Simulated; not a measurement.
# Fe4As4S4, a composed functional +U: a self-consistent calculation at fixed positions

Program: an electronic-structure code (development build), plane waves with its own PAW datasets. The cell is strained, with displaced atoms. It was generated, and needn't be a real material.

## Input

Lengths are in Å, energies in eV and positions fractional. Keys for the starting density, mixing and convergence are left out.

```yaml
crystal:
  lattice:
    - [-4.872162, -0.025735, 3.34382]
    - [-0.048188, -5.68738, -0.026084]
    - [4.79164, 0.055374, 3.224543]
  atoms:
    - { symbol: Fe, position: [0.259047, 0.993901, 0.289139] }
    - { symbol: Fe, position: [0.732396, 0.989273, 0.718008] }
    - { symbol: Fe, position: [0.724506, 0.495769, 0.22291] }
    - { symbol: Fe, position: [0.288647, 0.501093, 0.776455] }
    - { symbol: As, position: [0.849502, 0.875184, 0.144982] }
    - { symbol: As, position: [0.136958, 0.132666, 0.859177] }
    - { symbol: As, position: [0.151259, 0.374295, 0.334594] }
    - { symbol: As, position: [0.853932, 0.633107, 0.650016] }
    - { symbol: S, position: [0.332789, 0.879858, 0.66771] }
    - { symbol: S, position: [0.667516, 0.126301, 0.339613] }
    - { symbol: S, position: [0.666045, 0.365067, 0.82069] }
    - { symbol: S, position: [0.343084, 0.629642, 0.16998] }
kpoints:
  mp_grid: { grid: [4, 3, 4], shift: [0.5, 0.0, 0.0] }
magnetization:
  spin_polarized: false
scf:
  occupations: { method: fermi_dirac }
  lower_state_search: "off"
hamiltonian:
  pseudopotentials: { kind: paw }
  xc:
    exchange: { pbe: { weight: 1.0, kappa: 0.57, mu: 0.227 } }
    correlation: lyp
  hubbard:
    projectors: all-electron-ortho-atomic
    sites: [{ species: Fe, l: d, u_eff: 6.5 }]
basis:
  ecutwfc: 420
```

## Result

- Free energy: -40929.2862 eV per cell, -3410.7739 eV per atom (its zero depends on the PAW datasets)
- Energy extrapolated to zero smearing: -40929.1960 eV per cell
- Valence electrons: 148
- k-points at the start of the run: 24
- Spin: not polarised

Electrons near each atom are the smooth valence density's integral over a sphere (radii in Å: Fe 1.40, As 1.40, S 1.32). The spheres may overlap, only waves up to 11 Å⁻¹ are summed, and the values aren't ionic charges.

| Atom | Electrons |
|---|---|
| Fe 1 | 16.33 |
| Fe 2 | 16.42 |
| Fe 3 | 16.16 |
| Fe 4 | 16.11 |
| As 5 | 14.30 |
| As 6 | 14.21 |
| As 7 | 14.29 |
| As 8 | 14.30 |
| S 9 | 5.57 |
| S 10 | 5.54 |
| S 11 | 5.55 |
| S 12 | 5.58 |

Eigenvalues of the Hubbard occupation matrices (for one spin):

- Fe 1 3d: 0.33 0.36 0.93 0.94 0.95
- Fe 2 3d: 0.35 0.37 0.92 0.94 0.94
- Fe 3 3d: 0.31 0.33 0.94 0.95 0.96
- Fe 4 3d: 0.30 0.32 0.94 0.95 0.96

Long-wave Fourier components of the smooth valence density, as its integral over the cell times exp(-iG·r), in electrons:

| h k l | d, Å | Re | Im |
|---|---|---|---|
| 0 1 0 | 5.687 | 0.46 | 1.00 |
| 1 0 0 | 5.494 | 14.0 | 0.77 |
| 0 0 1 | 5.370 | -0.13 | -0.52 |
| 1 0 -1 | 4.830 | 2.93 | 1.36 |
| 1 1 0 | 3.955 | -14.2 | 0.34 |
| 1 -1 0 | 3.948 | 21.2 | 1.33 |
| 0 1 -1 | 3.938 | 4.98 | -1.96 |
| 0 1 1 | 3.871 | 2.33 | -0.81 |
| 1 1 -1 | 3.713 | 36.6 | 0.19 |
| 1 -1 -1 | 3.651 | 37.2 | 0.98 |
| 1 0 1 | 3.283 | -0.53 | -1.21 |
| 2 0 -1 | 2.920 | 7.68 | -3.07 |
| 1 0 -2 | 2.863 | -37.9 | 0.27 |
| 1 -1 1 | 2.855 | -7.89 | 3.51 |

This state isn't known to be the ground state.
